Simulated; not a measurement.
# F2O2Cl2Re4, a composed functional: a self-consistent calculation at fixed positions

Program: an electronic-structure code (development build), plane waves with its own PAW datasets. The cell is a known structure type with other elements put in, at an estimated volume. It was generated, and needn't be a real material.

## Input

Lengths are in Å, energies in eV and positions fractional. Keys for the starting density, mixing and convergence are left out.

```yaml
crystal:
  lattice:
    - [-5.031647, 0.0, 0.0]
    - [0.0, -5.009604, 0.0]
    - [0.0, 2.504802, 5.485118]
  atoms:
    - { symbol: F, position: [0.5, 0.25, 0.5] }
    - { symbol: F, position: [0.5, 0.75, 0.5] }
    - { symbol: O, position: [0.0, 0.25, 0.5] }
    - { symbol: O, position: [0.0, 0.75, 0.5] }
    - { symbol: Cl, position: [0.7773, 0.25, 0.0] }
    - { symbol: Cl, position: [0.2227, 0.75, 0.0] }
    - { symbol: Re, position: [0.77954, 0.89651, 0.29302] }
    - { symbol: Re, position: [0.22046, 0.39651, 0.29302] }
    - { symbol: Re, position: [0.77954, 0.60349, 0.70698] }
    - { symbol: Re, position: [0.22046, 0.10349, 0.70698] }
kpoints:
  mp_grid: { grid: [2, 2, 2], shift: [0, 0, 0] }
magnetization:
  spin_polarized: false
scf:
  occupations: { method: fermi_dirac, width: 0.0308 }
hamiltonian:
  pseudopotentials: { kind: paw }
  xc:
    exchange: pbe
    correlation: pbe
    exx: { coeff: 0.263, omega: 0.338 }
basis:
  ecutwfc: 420
```

## Result

The hybrid ran on the mesh above. Its free energy and density were then corrected to a 4×4×4 mesh, by adding the change that a PBE run showed between the two meshes.

- Free energy: -48368.1887 eV per cell, -4836.8189 eV per atom (its zero depends on the PAW datasets)
- Valence electrons: 100
- k-points at the start of the run: 6
- Spin: not polarised

Electrons near each atom are the smooth valence density's integral over a sphere (radii in Å: F 0.96, O 0.95, Cl 1.28, Re 1.40). The spheres may overlap, only waves up to 11 Å⁻¹ are summed, and the values aren't ionic charges.

| Atom | Electrons |
|---|---|
| F 1 | 6.80 |
| F 2 | 6.80 |
| O 3 | 5.88 |
| O 4 | 5.88 |
| Cl 5 | 6.20 |
| Cl 6 | 6.20 |
| Re 7 | 13.60 |
| Re 8 | 13.60 |
| Re 9 | 13.60 |
| Re 10 | 13.60 |

Long-wave Fourier components of the smooth valence density, as its integral over the cell times exp(-iG·r), in electrons:

| h k l | d, Å | Re | Im |
|---|---|---|---|
| 0 0 1 | 5.485 | -25.4 | 0.00 |
| 1 0 0 | 5.032 | 8.81 | 0.00 |
| 1 0 1 | 3.708 | 1.38 | 0.00 |
| 1 0 -1 | 3.708 | 1.38 | 0.00 |
| 1 1 0 | 3.378 | -14.0 | 0.00 |
| 1 1 -1 | 3.378 | -14.0 | 0.00 |
| 1 -1 0 | 3.378 | 14.0 | 0.00 |
| 1 -1 1 | 3.378 | 14.0 | 0.00 |
| 0 0 2 | 2.743 | -0.79 | 0.00 |
| 1 1 1 | 2.547 | 29.7 | 0.00 |
| 1 1 -2 | 2.547 | 29.7 | 0.00 |
| 1 -1 2 | 2.547 | -29.7 | 0.00 |
| 1 -1 -1 | 2.547 | -29.7 | 0.00 |
| 2 0 0 | 2.516 | -12.5 | 0.00 |

This state isn't known to be the ground state.
